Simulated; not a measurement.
# P4Ni2Si2, PBE: a self-consistent calculation at fixed positions

Program: an electronic-structure code (development build), plane waves with its own PAW datasets. The cell is a known structure type with other elements put in, then strained and with its atoms displaced. It was generated, and needn't be a real material.

## Input

Lengths are in Å, energies in eV and positions fractional. Keys for the starting density, mixing and convergence are left out.

```yaml
crystal:
  lattice:
    - [-0.200871, 5.516592, -0.06477]
    - [5.560316, -0.200871, -0.0461]
    - [2.720395, 2.715006, -5.067292]
  atoms:
    - { symbol: P, position: [0.356375, 0.407028, 0.766093] }
    - { symbol: P, position: [0.608951, 0.129495, 0.225016] }
    - { symbol: P, position: [0.890148, 0.872335, 0.721321] }
    - { symbol: P, position: [0.153747, 0.644476, 0.225404] }
    - { symbol: Ni, position: [0.489269, 0.512903, 0.989958] }
    - { symbol: Ni, position: [0.232761, 0.73346, 0.53514] }
    - { symbol: Si, position: [0.029944, 0.98982, 0.981852] }
    - { symbol: Si, position: [0.75265, 0.285773, 0.510654] }
kpoints:
  mp_grid: { grid: [4, 4, 4], shift: [0.5, 0.5, 0.5] }
magnetization:
  spin_polarized: false
scf:
  occupations: { method: gaussian, width: 0.0364 }
  lower_state_search: "off"
hamiltonian:
  pseudopotentials: { kind: paw }
  xc: pbe
basis:
  ecutwfc: 420
```

## Result

- Free energy: -15974.3170 eV per cell, -1996.7896 eV per atom (its zero depends on the PAW datasets)
- Energy extrapolated to zero smearing: -15974.3156 eV per cell
- Valence electrons: 64
- k-points at the start of the run: 32
- Spin: not polarised

Electrons near each atom are the smooth valence density's integral over a sphere (radii in Å: P 1.39, Ni 1.38, Si 1.40). The spheres may overlap, only waves up to 11 Å⁻¹ are summed, and the values aren't ionic charges.

| Atom | Electrons |
|---|---|
| P 1 | 4.90 |
| P 2 | 4.32 |
| P 3 | 4.65 |
| P 4 | 4.72 |
| Ni 5 | 17.97 |
| Ni 6 | 17.91 |
| Si 7 | 3.41 |
| Si 8 | 3.20 |

Long-wave Fourier components of the smooth valence density, as its integral over the cell times exp(-iG·r), in electrons:

| h k l | d, Å | Re | Im |
|---|---|---|---|
| 0 0 1 | 5.010 | 1.15 | 4.98 |
| 0 1 1 | 4.891 | -15.9 | -14.2 |
| 1 0 1 | 4.874 | -12.8 | 11.7 |
| 0 1 0 | 4.818 | -16.0 | 15.8 |
| 1 0 0 | 4.776 | -12.0 | -16.2 |
| 1 -1 0 | 4.058 | -0.27 | 1.70 |
| 1 1 1 | 3.773 | 0.00 | 1.81 |
| 1 -1 1 | 3.161 | 28.2 | 7.67 |
| 1 -1 -1 | 3.146 | 29.4 | -3.28 |
| 1 1 2 | 3.056 | 29.7 | -8.80 |
| 1 1 0 | 2.974 | 29.3 | 9.05 |
| 1 0 2 | 2.886 | -15.8 | -14.2 |
| 0 1 2 | 2.884 | -7.53 | 10.4 |
| 0 1 -1 | 2.840 | -8.07 | -9.80 |

This state isn't known to be the ground state.
